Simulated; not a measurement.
# Mg2K2P2, a composed functional: a self-consistent calculation at fixed positions

Program: an electronic-structure code (development build), plane waves with its own PAW datasets. The cell is a known structure type with other elements put in, then strained and with its atoms displaced. It was generated, and needn't be a real material.

## Input

Lengths are in Å, energies in eV and positions fractional. Keys for the starting density, mixing and convergence are left out.

```yaml
crystal:
  lattice:
    - [4.452529, -0.087599, -0.018097]
    - [-0.087599, 4.465448, 0.033889]
    - [-0.03246, 0.060787, 7.768481]
  atoms:
    - { symbol: Mg, position: [0.017945, 0.992355, 0.991985] }
    - { symbol: Mg, position: [0.478478, 0.485118, 0.980996] }
    - { symbol: K, position: [0.491379, 0.988219, 0.643205] }
    - { symbol: K, position: [0.020087, 0.52281, 0.352363] }
    - { symbol: P, position: [0.472819, 0.992406, 0.176734] }
    - { symbol: P, position: [0.006646, 0.529679, 0.799858] }
kpoints:
  mp_grid: { grid: [3, 3, 1], shift: [0, 0, 0] }
magnetization:
  spin_polarized: false
scf:
  occupations: { method: cold, width: 0.0467 }
hamiltonian:
  pseudopotentials: { kind: paw }
  xc:
    exchange: pbe
    correlation: pbe
    exx: { coeff: 0.118, omega: 0.179 }
basis:
  ecutwfc: 420
```

## Result

The hybrid ran on the mesh above. Its free energy and density were then corrected to a 4×4×3 mesh, by adding the change that a PBE run showed between the two meshes.

- Free energy: -8439.9736 eV per cell, -1406.6623 eV per atom (its zero depends on the PAW datasets)
- Valence electrons: 48
- k-points at the start of the run: 5
- Spin: not polarised

Electrons near each atom are the smooth valence density's integral over a sphere (radii in Å: Mg 1.40, K 1.40, P 1.39). The spheres may overlap, only waves up to 11 Å⁻¹ are summed, and the values aren't ionic charges.

| Atom | Electrons |
|---|---|
| Mg 1 | 9.04 |
| Mg 2 | 9.00 |
| K 3 | 7.85 |
| K 4 | 7.85 |
| P 5 | 4.47 |
| P 6 | 4.49 |

Long-wave Fourier components of the smooth valence density, as the integral over the cell of the density times exp(-iG·r), in electrons:

| h k l | d, Å | Re | Im |
|---|---|---|---|
| 0 0 1 | 7.768 | 12.1 | 1.68 |
| 0 1 0 | 4.463 | 0.13 | 1.86 |
| 1 0 0 | 4.450 | 0.04 | -3.97 |
| 0 1 1 | 3.895 | 0.34 | 2.79 |
| 0 0 2 | 3.884 | 8.08 | 1.93 |
| 1 0 -1 | 3.874 | 0.36 | 3.23 |
| 1 0 1 | 3.848 | -0.68 | -6.34 |
| 0 1 -1 | 3.844 | 0.31 | -4.64 |
| 1 -1 0 | 3.215 | -0.52 | -1.45 |
| 1 1 0 | 3.091 | 0.18 | 1.91 |
| 1 -1 -1 | 2.988 | 18.9 | -2.21 |
| 1 -1 1 | 2.953 | 18.6 | 0.14 |
| 0 1 2 | 2.952 | 0.44 | -13.8 |
| 1 0 -2 | 2.937 | -0.90 | -12.2 |

This state isn't known to be the ground state.
